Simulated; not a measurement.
# Pd2CeGa3, PBE: a self-consistent calculation at fixed positions

Program: an electronic-structure code (development build), plane waves with its own PAW datasets. The cell is strained, with displaced atoms. It was generated, and needn't be a real material.

## Input

Lengths are in Å, energies in eV and positions fractional. Keys for the starting density, mixing and convergence are left out.

```yaml
crystal:
  lattice:
    - [5.435092, -0.098324, 0.135211]
    - [-2.802697, 4.76408, -0.117171]
    - [0.10658, -0.045114, 4.342324]
  atoms:
    - { symbol: Pd, position: [0.335662, 0.666069, 0.996186] }
    - { symbol: Pd, position: [0.65045, 0.316047, 0.000189] }
    - { symbol: Ce, position: [0.998364, 4.1e-05, 0.043695] }
    - { symbol: Ga, position: [0.49907, 0.005263, 0.492585] }
    - { symbol: Ga, position: [0.500415, 0.51282, 0.506125] }
    - { symbol: Ga, position: [0.985914, 0.504668, 0.497516] }
kpoints:
  mp_grid: { grid: [4, 4, 4], shift: [0.0, 0.0, 0.0] }
magnetization:
  spin_polarized: true
scf:
  occupations: { method: fermi_dirac }
hamiltonian:
  pseudopotentials: { kind: paw }
  xc: pbe
basis:
  ecutwfc: 420
```

## Result

- Free energy: -31874.4647 eV per cell, -5312.4108 eV per atom (its zero depends on the PAW datasets)
- Energy extrapolated to zero smearing: -31874.3388 eV per cell
- Valence electrons: 87
- k-points at the start of the run: 36
- Spin: collinear
- Total spin moment of the cell: about 0.6 μB

Electrons near each atom are the smooth valence density's integral over a sphere (radii in Å: Pd 1.40, Ce 1.40, Ga 1.40). The spheres may overlap, only waves up to 11 Å⁻¹ are summed, and the values aren't ionic charges. The spin moments are the program's own, from other spheres that don't overlap.

| Atom | Electrons | Spin moment, μB |
|---|---|---|
| Pd 1 | 17.38 | -0.01 |
| Pd 2 | 17.40 | -0.01 |
| Ce 3 | 9.25 | 0.53 |
| Ga 4 | 12.17 | 0.00 |
| Ga 5 | 12.15 | 0.00 |
| Ga 6 | 12.16 | 0.00 |

Long-wave Fourier components of the smooth valence density, as its integral over the cell times exp(-iG·r), in electrons:

| h k l | d, Å | Re | Im |
|---|---|---|---|
| 1 -1 0 | 4.777 | -17.9 | -0.60 |
| 0 1 0 | 4.712 | -16.7 | 0.09 |
| 1 0 0 | 4.633 | -19.6 | 0.30 |
| 0 0 1 | 4.338 | 3.97 | -1.91 |
| 1 -1 1 | 3.299 | 1.86 | 0.34 |
| 0 1 -1 | 3.223 | 3.45 | 0.82 |
| 1 0 1 | 3.218 | 1.11 | -2.95 |
| 0 1 1 | 3.161 | 2.75 | -3.49 |
| 1 -1 -1 | 3.130 | 2.29 | 1.46 |
| 1 0 -1 | 3.117 | 0.43 | 0.20 |
| 1 -2 0 | 2.761 | 16.8 | -2.20 |
| 2 -1 0 | 2.714 | 16.6 | -1.29 |
| 1 1 0 | 2.678 | 15.9 | 1.16 |
| 2 -2 0 | 2.389 | 16.5 | 3.97 |

This state isn't known to be the ground state. An open f shell has many self-consistent states, and a run often ends in a higher one.
